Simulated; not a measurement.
# TlF6As, r2SCAN: a self-consistent calculation at fixed positions

Program: an electronic-structure code (development build), plane waves with its own PAW datasets. The cell is a known structure type with other elements put in, then strained and with its atoms displaced. It was generated, and needn't be a real material.

## Input

Lengths are in Å, energies in eV and positions fractional. Keys for the starting density, mixing and convergence are left out.

```yaml
crystal:
  lattice:
    - [5.441394, 0.002026, -0.131954]
    - [-2.718942, 4.685214, -0.011085]
    - [-2.836491, 1.482582, 4.844935]
  atoms:
    - { symbol: Tl, position: [0.498135, 0.485084, 0.513838] }
    - { symbol: F, position: [0.419271, 0.002293, 0.231153] }
    - { symbol: F, position: [0.004919, 0.185546, 0.231742] }
    - { symbol: F, position: [0.808551, 0.572141, 0.262428] }
    - { symbol: F, position: [0.605317, 0.031712, 0.763448] }
    - { symbol: F, position: [0.972968, 0.812975, 0.760519] }
    - { symbol: F, position: [0.214926, 0.419903, 0.756615] }
    - { symbol: As, position: [0.002169, 0.038668, 0.973236] }
kpoints:
  mp_grid: { grid: [4, 4, 4], shift: [0.5, 0.0, 0.5] }
magnetization:
  spin_polarized: false
scf:
  occupations: { method: cold, width: 0.017 }
  lower_state_search: "off"
hamiltonian:
  pseudopotentials: { kind: paw }
  xc: r2scan
total_charge: 1
basis:
  ecutwfc: 500
```

## Result

- Free energy: -21181.4679 eV per cell, -2647.6835 eV per atom (its zero depends on the PAW datasets)
- Energy extrapolated to zero smearing: -21181.4678 eV per cell
- Valence electrons: 69
- k-points at the start of the run: 32
- Spin: not polarised

Electrons near each atom are the smooth valence density's integral over a sphere (radii in Å: Tl 1.40, F 0.96, As 1.40). The spheres may overlap, only waves up to 11 Å⁻¹ are summed, and the values aren't ionic charges.

| Atom | Electrons |
|---|---|
| Tl 1 | 10.72 |
| F 2 | 6.57 |
| F 3 | 6.59 |
| F 4 | 6.52 |
| F 5 | 6.65 |
| F 6 | 6.59 |
| F 7 | 6.61 |
| As 8 | 14.07 |

Long-wave Fourier components of the smooth valence density, as its integral over the cell times exp(-iG·r), in electrons:

| h k l | d, Å | Re | Im |
|---|---|---|---|
| 0 0 1 | 4.798 | 4.57 | 2.75 |
| 1 -1 -1 | 4.505 | 9.21 | -0.20 |
| 0 1 0 | 4.498 | 8.39 | -5.20 |
| 1 0 0 | 4.394 | 8.18 | 1.16 |
| 1 0 -1 | 4.046 | 15.7 | -1.46 |
| 1 -1 0 | 3.892 | 16.5 | 1.55 |
| 0 1 1 | 3.869 | 16.7 | -1.48 |
| 0 1 -1 | 2.900 | 20.7 | -3.22 |
| 1 -1 -2 | 2.894 | 17.1 | -0.60 |
| 1 0 1 | 2.780 | 18.5 | 0.02 |
| 2 -1 -1 | 2.718 | -0.10 | 0.11 |
| 1 -2 -1 | 2.708 | 1.35 | 2.74 |
| 1 1 0 | 2.707 | 3.01 | 0.37 |
| 1 0 -2 | 2.522 | -0.35 | -5.32 |

This state isn't known to be the ground state.
